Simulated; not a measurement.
# Zn4FeGe2S7, a composed functional: a self-consistent calculation at fixed positions

Program: an electronic-structure code (development build), plane waves with its own PAW datasets. The cell is a known structure type with other elements put in, at an estimated volume. It was generated, and needn't be a real material.

## Input

Lengths are in Å, energies in eV and positions fractional. Keys for the starting density, mixing and convergence are left out.

```yaml
crystal:
  lattice:
    - [0.0, 5.34504872, 0.0]
    - [5.85507739, -2.67252485, 0.0]
    - [1.25295327, 0.0, -8.2255541]
  atoms:
    - { symbol: Zn, position: [0.84838, 0.28596, 0.06516] }
    - { symbol: Zn, position: [0.56242, 0.71404, 0.93484] }
    - { symbol: Zn, position: [0.42127, 0.42294, 0.35771] }
    - { symbol: Zn, position: [0.99833, 0.57706, 0.64229] }
    - { symbol: Fe, position: [0.72, 0.0, 0.5] }
    - { symbol: Ge, position: [0.15374, 0.85048, 0.21629] }
    - { symbol: Ge, position: [0.30326, 0.14952, 0.78371] }
    - { symbol: S, position: [0.9789, 0.0, 0.0] }
    - { symbol: S, position: [0.52764, 0.13668, 0.28209] }
    - { symbol: S, position: [0.39096, 0.86332, 0.71791] }
    - { symbol: S, position: [0.2366, 0.5678, 0.1469] }
    - { symbol: S, position: [0.6688, 0.4322, 0.8531] }
    - { symbol: S, position: [0.82728, 0.71376, 0.4182] }
    - { symbol: S, position: [0.11352, 0.28624, 0.5818] }
kpoints:
  mp_grid: { grid: [4, 3, 3], shift: [0.5, 0.5, 0.5] }
magnetization:
  spin_polarized: false
scf:
  occupations: { method: fermi_dirac }
  lower_state_search: "off"
hamiltonian:
  pseudopotentials: { kind: paw }
  xc:
    exchange: { pbe: { weight: 1.0, kappa: 0.799, mu: 0.2565 } }
    correlation: lyp
basis:
  ecutwfc: 420
```

## Result

- Free energy: -32831.6485 eV per cell, -2345.1177 eV per atom (its zero depends on the PAW datasets)
- Energy extrapolated to zero smearing: -32831.5374 eV per cell
- Valence electrons: 134
- k-points at the start of the run: 18
- Spin: not polarised

Electrons near each atom are the smooth valence density's integral over a sphere (radii in Å: Zn 1.40, Fe 1.40, Ge 1.40, S 1.32). The spheres may overlap, only waves up to 11 Å⁻¹ are summed, and the values aren't ionic charges.

| Atom | Electrons |
|---|---|
| Zn 1 | 11.63 |
| Zn 2 | 11.63 |
| Zn 3 | 11.64 |
| Zn 4 | 11.64 |
| Fe 5 | 15.80 |
| Ge 6 | 13.50 |
| Ge 7 | 13.50 |
| S 8 | 5.55 |
| S 9 | 5.58 |
| S 10 | 5.57 |
| S 11 | 5.62 |
| S 12 | 5.62 |
| S 13 | 5.56 |
| S 14 | 5.56 |

Long-wave Fourier components of the smooth valence density, as its integral over the cell times exp(-iG·r), in electrons:

| h k l | d, Å | Re | Im |
|---|---|---|---|
| 0 0 1 | 8.226 | -2.93 | 0.00 |
| 0 1 0 | 5.788 | 5.62 | 0.00 |
| 0 1 1 | 5.110 | 0.06 | 0.00 |
| 1 -1 0 | 4.853 | -1.86 | -0.56 |
| 1 0 0 | 4.853 | -1.86 | -0.55 |
| 0 1 -1 | 4.430 | -7.33 | 0.00 |
| 1 0 1 | 4.300 | -1.05 | -5.84 |
| 1 -1 -1 | 4.300 | -1.05 | -5.84 |
| 0 0 2 | 4.113 | 0.66 | 0.00 |
| 1 0 -1 | 4.069 | -0.19 | -2.19 |
| 1 -1 1 | 4.069 | -0.19 | -2.19 |
| 0 1 2 | 3.620 | 3.44 | 0.00 |
| 1 0 2 | 3.240 | 0.38 | 6.09 |
| 1 -1 -2 | 3.240 | 0.38 | 6.10 |

This state isn't known to be the ground state.
